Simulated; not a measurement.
# K4Zr2, PBE: a self-consistent calculation at fixed positions

Program: an electronic-structure code (development build), plane waves with its own PAW datasets. The cell matches entry 2310733 of the Crystallography Open Database, at 1.023 times its volume per atom.

## Input

Lengths are in Å, energies in eV and positions fractional. Keys for the starting density, mixing and convergence are left out.

```yaml
crystal:
  lattice:
    - [3.325075, 5.753388, 0.0]
    - [3.325075, -5.753388, 0.0]
    - [0.0, 0.0, -7.012886]
  atoms:
    - { symbol: K, position: [0.6667, 0.3333, 0.75] }
    - { symbol: K, position: [0.3333, 0.6667, 0.25] }
    - { symbol: Zr, position: [0.3333, 0.6667, 0.75] }
    - { symbol: Zr, position: [0.6667, 0.3333, 0.25] }
    - { symbol: K, position: [0.0, 0.0, 0.0] }
    - { symbol: K, position: [0.0, 0.0, 0.5] }
kpoints:
  mp_grid: { grid: [3, 3, 3], shift: [0.5, 0.5, 0.0] }
magnetization:
  spin_polarized: false
scf:
  occupations: { method: fermi_dirac, width: 0.0347 }
  lower_state_search: "off"
hamiltonian:
  pseudopotentials: { kind: paw }
  xc: pbe
basis:
  ecutwfc: 420
```

## Result

- Free energy: -14510.2064 eV per cell, -2418.3677 eV per atom (its zero depends on the PAW datasets)
- Energy extrapolated to zero smearing: -14510.1898 eV per cell
- Valence electrons: 60
- k-points at the start of the run: 8
- Spin: not polarised

Electrons near each atom are the smooth valence density's integral over a sphere (radii in Å: K 1.40, Zr 1.40). The spheres may overlap, only waves up to 11 Å⁻¹ are summed, and the values aren't ionic charges.

| Atom | Electrons |
|---|---|
| K 1 | 7.87 |
| K 2 | 7.87 |
| Zr 3 | 9.75 |
| Zr 4 | 9.75 |
| K 5 | 7.84 |
| K 6 | 7.84 |

Long-wave Fourier components of the smooth valence density, as its integral over the cell times exp(-iG·r), in electrons:

| h k l | d, Å | Re | Im |
|---|---|---|---|
| 0 1 0 | 5.758 | -2.29 | 0.00 |
| 1 0 0 | 5.758 | -2.29 | 0.00 |
| 1 -1 0 | 5.753 | -2.31 | 0.00 |
| 0 1 1 | 4.450 | -2.88 | 0.00 |
| 0 1 -1 | 4.450 | 2.88 | 0.00 |
| 1 0 1 | 4.450 | 2.88 | 0.00 |
| 1 0 -1 | 4.450 | -2.88 | 0.00 |
| 1 -1 1 | 4.448 | -2.88 | 0.00 |
| 1 -1 -1 | 4.448 | 2.88 | 0.00 |
| 0 0 2 | 3.506 | -13.2 | 0.00 |
| 1 1 0 | 3.325 | 34.7 | 0.00 |
| 2 -1 0 | 3.323 | 34.7 | 0.00 |
| 1 -2 0 | 3.323 | 34.7 | 0.00 |
| 1 0 2 | 2.995 | 20.9 | 0.00 |

This state isn't known to be the ground state.
